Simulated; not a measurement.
# IBr2PbCs, a composed functional: a self-consistent calculation at fixed positions

Program: an electronic-structure code (development build), plane waves with its own PAW datasets. The cell is a crystal's, with a point defect. It was generated, and needn't be a real material.

## Input

Lengths are in Å, energies in eV and positions fractional. Keys for the starting density, mixing and convergence are left out.

```yaml
crystal:
  lattice:
    - [5.898766, -0.141167, 0.036623]
    - [-0.141167, 5.917665, 0.038809]
    - [0.036623, 0.038809, 6.170203]
  atoms:
    - { symbol: I, position: [0.020399, 0.488132, 0.548167] }
    - { symbol: Br, position: [0.528221, 0.01825, 0.56002] }
    - { symbol: Br, position: [0.532297, 0.503221, 0.979236] }
    - { symbol: Pb, position: [0.556256, 0.496976, 0.47654] }
    - { symbol: Cs, position: [0.984435, 0.027386, 0.995217] }
kpoints:
  mp_grid: { grid: [3, 3, 3], shift: [0.5, 0.0, 0.0] }
magnetization:
  spin_polarized: false
scf:
  occupations: { method: fermi_dirac, width: 0.0121 }
  lower_state_search: "off"
hamiltonian:
  pseudopotentials: { kind: paw }
  xc: { exchange: rpw86, correlation: pbe }
basis:
  ecutwfc: 420
```

## Result

- Free energy: -30922.9229 eV per cell, -6184.5846 eV per atom (its zero depends on the PAW datasets)
- Energy extrapolated to zero smearing: -30922.9229 eV per cell
- Valence electrons: 54
- k-points at the start of the run: 14
- Spin: not polarised

Electrons near each atom are the smooth valence density's integral over a sphere (radii in Å: I 1.40, Br 1.40, Pb 1.40, Cs 1.40). The spheres may overlap, only waves up to 11 Å⁻¹ are summed, and the values aren't ionic charges.

| Atom | Electrons |
|---|---|
| I 1 | 15.16 |
| Br 2 | 6.05 |
| Br 3 | 6.04 |
| Pb 4 | 11.90 |
| Cs 5 | 6.64 |

Long-wave Fourier components of the smooth valence density, as its integral over the cell times exp(-iG·r), in electrons:

| h k l | d, Å | Re | Im |
|---|---|---|---|
| 0 0 1 | 6.169 | -18.7 | 5.82 |
| 0 1 0 | 5.912 | -19.7 | -2.94 |
| 1 0 0 | 5.893 | -0.93 | 4.84 |
| 0 1 1 | 4.297 | 18.5 | -0.30 |
| 1 0 1 | 4.289 | 2.07 | 1.98 |
| 1 -1 0 | 4.277 | 1.19 | -0.17 |
| 0 1 -1 | 4.240 | 17.5 | 1.95 |
| 1 0 -1 | 4.235 | 0.96 | -4.19 |
| 1 1 0 | 4.077 | 1.21 | -2.51 |
| 1 -1 -1 | 3.516 | 14.8 | 6.35 |
| 1 -1 1 | 3.514 | 12.5 | -4.27 |
| 1 1 1 | 3.430 | 12.4 | -5.09 |
| 1 1 -1 | 3.374 | 13.8 | 5.31 |
| 0 0 2 | 3.085 | 24.2 | -4.71 |

This state isn't known to be the ground state.
